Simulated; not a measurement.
# Fe4Cr4As4, r2SCAN: a self-consistent calculation at fixed positions

Program: an electronic-structure code (development build), plane waves with its own PAW datasets. The cell is a known structure type with other elements put in, at an estimated volume. It was generated, and needn't be a real material.

## Input

Lengths are in Å, energies in eV and positions fractional. Keys for the starting density, mixing and convergence are left out.

```yaml
crystal:
  lattice:
    - [6.016758, 0.0, 0.0]
    - [0.0, 3.681435, 0.0]
    - [0.0, 0.0, 6.867748]
  atoms:
    - { symbol: Fe, position: [0.1448, 0.25, 0.5613] }
    - { symbol: Fe, position: [0.3552, 0.75, 0.0613] }
    - { symbol: Fe, position: [0.6448, 0.25, 0.9387] }
    - { symbol: Fe, position: [0.8552, 0.75, 0.4387] }
    - { symbol: Cr, position: [0.0272, 0.25, 0.1715] }
    - { symbol: Cr, position: [0.4728, 0.75, 0.6715] }
    - { symbol: Cr, position: [0.5272, 0.25, 0.3285] }
    - { symbol: Cr, position: [0.9728, 0.75, 0.8285] }
    - { symbol: As, position: [0.7667, 0.25, 0.6237] }
    - { symbol: As, position: [0.7333, 0.75, 0.1237] }
    - { symbol: As, position: [0.2667, 0.25, 0.8763] }
    - { symbol: As, position: [0.2333, 0.75, 0.3763] }
kpoints:
  mp_grid: { grid: [3, 5, 3], shift: [0.0, 0.0, 0.5] }
magnetization:
  spin_polarized: false
scf:
  occupations: { method: fermi_dirac }
  lower_state_search: "off"
hamiltonian:
  pseudopotentials: { kind: paw }
  xc: r2scan
basis:
  ecutwfc: 500
```

## Result

- Free energy: -50929.7322 eV per cell, -4244.1444 eV per atom (its zero depends on the PAW datasets)
- Energy extrapolated to zero smearing: -50929.4748 eV per cell
- Valence electrons: 180
- k-points at the start of the run: 12
- Spin: not polarised

Electrons near each atom are the smooth valence density's integral over a sphere (radii in Å: Fe 1.40, Cr 1.40, As 1.40). The spheres may overlap, only waves up to 11 Å⁻¹ are summed, and the values aren't ionic charges.

| Atom | Electrons |
|---|---|
| Fe 1 | 16.40 |
| Fe 2 | 16.40 |
| Fe 3 | 16.40 |
| Fe 4 | 16.40 |
| Cr 5 | 13.41 |
| Cr 6 | 13.41 |
| Cr 7 | 13.41 |
| Cr 8 | 13.41 |
| As 9 | 14.84 |
| As 10 | 14.84 |
| As 11 | 14.84 |
| As 12 | 14.84 |

Long-wave Fourier components of the smooth valence density, as the integral over the cell of the density times exp(-iG·r), in electrons:

| h k l | d, Å | Re | Im |
|---|---|---|---|
| 1 0 1 | 4.526 | -13.3 | 0.00 |
| 1 0 -1 | 4.526 | -13.3 | 0.00 |
| 0 0 2 | 3.434 | 13.8 | 0.00 |
| 0 1 1 | 3.245 | 13.0 | 0.00 |
| 0 1 -1 | 3.245 | -13.0 | 0.00 |
| 2 0 0 | 3.008 | -15.3 | 0.00 |
| 1 0 2 | 2.982 | 9.20 | 0.00 |
| 1 0 -2 | 2.982 | -9.20 | 0.00 |
| 1 1 1 | 2.856 | 2.17 | 0.00 |
| 1 1 -1 | 2.856 | 2.17 | 0.00 |
| 1 -1 1 | 2.856 | -2.17 | 0.00 |
| 1 -1 -1 | 2.856 | -2.17 | 0.00 |
| 2 0 1 | 2.756 | -0.03 | 0.00 |
| 2 0 -1 | 2.756 | 0.03 | 0.00 |

This state isn't known to be the ground state. Spin polarisation was switched off, and a magnetic state may lie much lower.
